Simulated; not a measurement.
# Sm2B12, PBE: a self-consistent calculation at fixed positions

Program: an electronic-structure code (development build), plane waves with its own PAW datasets. The cell is a slab in vacuum. It was generated, and needn't be a real material.

## Input

Lengths are in Å, energies in eV and positions fractional. Keys for the starting density, mixing and convergence are left out.

```yaml
crystal:
  lattice:
    - [4.12489, 0.0, 0.0]
    - [0.12885, 4.120162, 0.0]
    - [0.0, 0.0, 20.855296]
  atoms:
    - { symbol: Sm, position: [0.509775, 0.540446, 0.178477] }
    - { symbol: Sm, position: [0.574213, 0.476229, 0.371145] }
    - { symbol: B, position: [0.022194, 0.307952, 0.079039] }
    - { symbol: B, position: [0.991851, 0.289242, 0.27832] }
    - { symbol: B, position: [0.03444, 0.69379, 0.076792] }
    - { symbol: B, position: [0.002481, 0.699968, 0.271345] }
    - { symbol: B, position: [0.030452, 0.99151, 0.141244] }
    - { symbol: B, position: [0.947483, 0.023966, 0.335376] }
    - { symbol: B, position: [0.018456, 0.001014, 0.022608] }
    - { symbol: B, position: [0.020678, 0.000277, 0.214175] }
    - { symbol: B, position: [0.269185, 0.008816, 0.081273] }
    - { symbol: B, position: [0.346041, 0.027392, 0.276047] }
    - { symbol: B, position: [0.68243, 0.984888, 0.077984] }
    - { symbol: B, position: [0.735126, 0.018832, 0.285887] }
kpoints:
  mp_grid: { grid: [5, 5, 1], shift: [0.0, 0.0, 0.0] }
magnetization:
  spin_polarized: false
scf:
  occupations: { method: fermi_dirac }
  lower_state_search: "off"
hamiltonian:
  pseudopotentials: { kind: paw }
  xc: pbe
basis:
  ecutwfc: 420
```

## Result

- Free energy: -18348.1654 eV per cell, -1310.5832 eV per atom (its zero depends on the PAW datasets)
- Energy extrapolated to zero smearing: -18347.3340 eV per cell
- Valence electrons: 68
- k-points at the start of the run: 13
- Spin: not polarised

Electrons near each atom are the smooth valence density's integral over a sphere (radii in Å: Sm 1.40, B 1.15). The spheres may overlap, only waves up to 11 Å⁻¹ are summed, and the values aren't ionic charges.

| Atom | Electrons |
|---|---|
| Sm 1 | 13.65 |
| Sm 2 | 13.71 |
| B 3 | 3.60 |
| B 4 | 3.80 |
| B 5 | 3.63 |
| B 6 | 3.37 |
| B 7 | 3.67 |
| B 8 | 3.64 |
| B 9 | 3.19 |
| B 10 | 3.56 |
| B 11 | 4.09 |
| B 12 | 3.21 |
| B 13 | 3.10 |
| B 14 | 4.26 |

Long-wave Fourier components of the smooth valence density, as the integral over the cell of the density times exp(-iG·r), in electrons:

| h k l | d, Å | Re | Im |
|---|---|---|---|
| 0 0 1 | 20.855 | 8.33 | -51.0 |
| 0 0 2 | 10.428 | -16.3 | -4.56 |
| 0 0 3 | 6.952 | 4.33 | -7.76 |
| 0 0 4 | 5.214 | -12.2 | -4.26 |
| 0 0 5 | 4.171 | 4.93 | 7.38 |
| 1 0 0 | 4.123 | -7.39 | 5.10 |
| 0 1 0 | 4.120 | -8.06 | 0.36 |
| 1 0 1 | 4.045 | 10.7 | 2.60 |
| 1 0 -1 | 4.045 | 2.33 | -12.5 |
| 0 1 1 | 4.042 | 7.35 | 10.7 |
| 0 1 -1 | 4.042 | 6.31 | -4.97 |
| 1 0 2 | 3.834 | -1.59 | -5.78 |
| 1 0 -2 | 3.834 | 11.6 | 2.59 |
| 0 1 2 | 3.832 | 9.00 | -5.71 |

This state isn't known to be the ground state. Spin polarisation was switched off, and a magnetic state may lie much lower.
